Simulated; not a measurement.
# Ga4U2, PBE +U: a self-consistent calculation at fixed positions

Program: an electronic-structure code (development build), plane waves with its own PAW datasets. The cell matches entry 1522411 of the Crystallography Open Database, at 1.028 times its volume per atom.

## Input

Lengths are in Å, energies in eV and positions fractional. Keys for the starting density, mixing and convergence are left out.

```yaml
crystal:
  lattice:
    - [4.24949456, 0.0, 4.04761833]
    - [-2.12474728, 3.68017332, 0.0]
    - [4.24949456, 0.0, -4.04761833]
  atoms:
    - { symbol: Ga, position: [0.41665, 0.6667, 0.91665], spin: 0.0 }
    - { symbol: Ga, position: [0.91665, 0.6667, 0.41665], spin: 0.0 }
    - { symbol: Ga, position: [0.0833, 0.3333, 0.5833], spin: 0.0 }
    - { symbol: Ga, position: [0.5833, 0.3333, 0.0833], spin: 0.0 }
    - { symbol: U, position: [0.0, 0.0, 0.0], spin: 2.0 }
    - { symbol: U, position: [0.5, 0.0, 0.5], spin: 2.0 }
kpoints:
  mp_grid: { grid: [4, 5, 4], shift: [0.0, 0.5, 0.0] }
magnetization:
  spin_polarized: true
scf:
  occupations: { method: fermi_dirac }
hamiltonian:
  pseudopotentials: { kind: paw }
  xc: pbe
  hubbard:
    projectors: all-electron-ortho-atomic
    sites: [{ species: U, l: f, u_eff: 6.85 }]
basis:
  ecutwfc: 420
```

## Result

- Free energy: -43310.7986 eV per cell, -7218.4664 eV per atom (its zero depends on the PAW datasets)
- Energy extrapolated to zero smearing: -43310.7417 eV per cell
- Valence electrons: 80
- k-points at the start of the run: 42 (the crystal's symmetry wasn't imposed)
- Spin: collinear
- Total spin moment of the cell: about 6.5 μB

Electrons near each atom are the smooth valence density's integral over a sphere (radii in Å: Ga 1.40, U 1.40). The spheres may overlap, only waves up to 11 Å⁻¹ are summed, and the values aren't ionic charges. The spin moments are the program's own, from other spheres that don't overlap.

| Atom | Electrons | Spin moment, μB |
|---|---|---|
| Ga 1 | 12.31 | -0.01 |
| Ga 2 | 12.31 | -0.01 |
| Ga 3 | 12.31 | -0.01 |
| Ga 4 | 12.31 | -0.01 |
| U 5 | 11.00 | 2.85 |
| U 6 | 11.00 | 2.85 |

Long-wave Fourier components of the smooth valence density, as the integral over the cell of the density times exp(-iG·r), in electrons:

| h k l | d, Å | Re | Im |
|---|---|---|---|
| 1 0 -1 | 4.048 | -25.4 | 0.00 |
| 0 1 0 | 3.680 | -5.46 | 0.00 |
| 1 -1 1 | 3.680 | -5.47 | -0.01 |
| 1 0 1 | 3.680 | -5.47 | -0.01 |
| 1 1 -1 | 2.723 | 26.6 | 0.00 |
| 1 -1 -1 | 2.723 | 26.6 | 0.00 |
| 0 0 2 | 2.723 | 26.6 | 0.01 |
| 0 1 -2 | 2.723 | 26.6 | -0.01 |
| 2 0 0 | 2.723 | 26.6 | 0.01 |
| 2 -1 0 | 2.723 | 26.6 | 0.01 |
| 1 1 1 | 2.125 | 34.2 | 0.01 |
| 1 -2 1 | 2.125 | 34.2 | 0.01 |
| 2 -1 2 | 2.125 | 34.2 | 0.02 |
| 2 0 -2 | 2.024 | 32.3 | 0.00 |

This state isn't known to be the ground state. An open f shell has many self-consistent states, and a run often ends in a higher one.
